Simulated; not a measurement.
# InCs2F6, PBE with spin-orbit coupling: a self-consistent calculation at fixed positions

Program: an electronic-structure code (development build), plane waves with its own PAW datasets. The cell is a known structure type with other elements put in, at an estimated volume. It was generated, and needn't be a real material.

## Input

Lengths are in Å, energies in eV and positions fractional. Keys for the starting density, mixing and convergence are left out.

```yaml
crystal:
  lattice:
    - [0.0, 4.518729, 4.518729]
    - [4.518729, 0.0, 4.518729]
    - [4.518729, 4.518729, 0.0]
  atoms:
    - { symbol: In, position: [0.0, 0.0, 0.0] }
    - { symbol: Cs, position: [0.25, 0.25, 0.25] }
    - { symbol: Cs, position: [0.75, 0.75, 0.75] }
    - { symbol: F, position: [0.79, 0.21, 0.21] }
    - { symbol: F, position: [0.21, 0.79, 0.21] }
    - { symbol: F, position: [0.21, 0.79, 0.79] }
    - { symbol: F, position: [0.79, 0.21, 0.79] }
    - { symbol: F, position: [0.21, 0.21, 0.79] }
    - { symbol: F, position: [0.79, 0.79, 0.21] }
kpoints:
  mp_grid: { grid: [4, 4, 4], shift: [0.0, 0.0, 0.0] }
magnetization:
  noncollinear: true
  spin_orbit: true
scf:
  occupations: { method: methfessel_paxton, width: 0.1491 }
hamiltonian:
  pseudopotentials: { kind: paw_fr }
  xc: pbe
basis:
  ecutwfc: 420
```

## Result

- Free energy: -21802.6138 eV per cell, -2422.5126 eV per atom (its zero depends on the PAW datasets)
- Energy extrapolated to zero smearing: -21802.6028 eV per cell
- Valence electrons: 73
- k-points at the start of the run: 8
- Spin: spinor wavefunctions, with every site's spin moment under 0.01 μB

Electrons near each atom are the smooth valence density's integral over a sphere (radii in Å: In 1.40, Cs 1.40, F 0.96). The spheres may overlap, only waves up to 11 Å⁻¹ are summed, and the values aren't ionic charges.

| Atom | Electrons |
|---|---|
| In 1 | 13.01 |
| Cs 2 | 6.70 |
| Cs 3 | 6.70 |
| F 4 | 6.72 |
| F 5 | 6.72 |
| F 6 | 6.72 |
| F 7 | 6.72 |
| F 8 | 6.72 |
| F 9 | 6.72 |

Long-wave Fourier components of the smooth valence density, as its integral over the cell times exp(-iG·r), in electrons:

| h k l | d, Å | Re | Im |
|---|---|---|---|
| 0 1 0 | 5.218 | 20.0 | 0.00 |
| 1 0 0 | 5.218 | 20.0 | 0.00 |
| 1 1 1 | 5.218 | 20.0 | 0.00 |
| 0 0 1 | 5.218 | 20.0 | 0.00 |
| 0 1 1 | 4.519 | 13.3 | 0.00 |
| 1 0 1 | 4.519 | 13.3 | 0.00 |
| 1 1 0 | 4.519 | 13.3 | 0.00 |
| 1 2 1 | 3.195 | 6.08 | 0.00 |
| 2 1 1 | 3.195 | 6.08 | 0.00 |
| 0 1 -1 | 3.195 | 6.08 | 0.00 |
| 1 0 -1 | 3.195 | 6.08 | 0.00 |
| 1 1 2 | 3.195 | 6.08 | 0.00 |
| 1 -1 0 | 3.195 | 6.08 | 0.00 |
| 2 2 1 | 2.725 | 4.92 | 0.00 |

A later search on this cell and these settings reached a state 11 meV per atom lower, so the state above isn't the ground state.
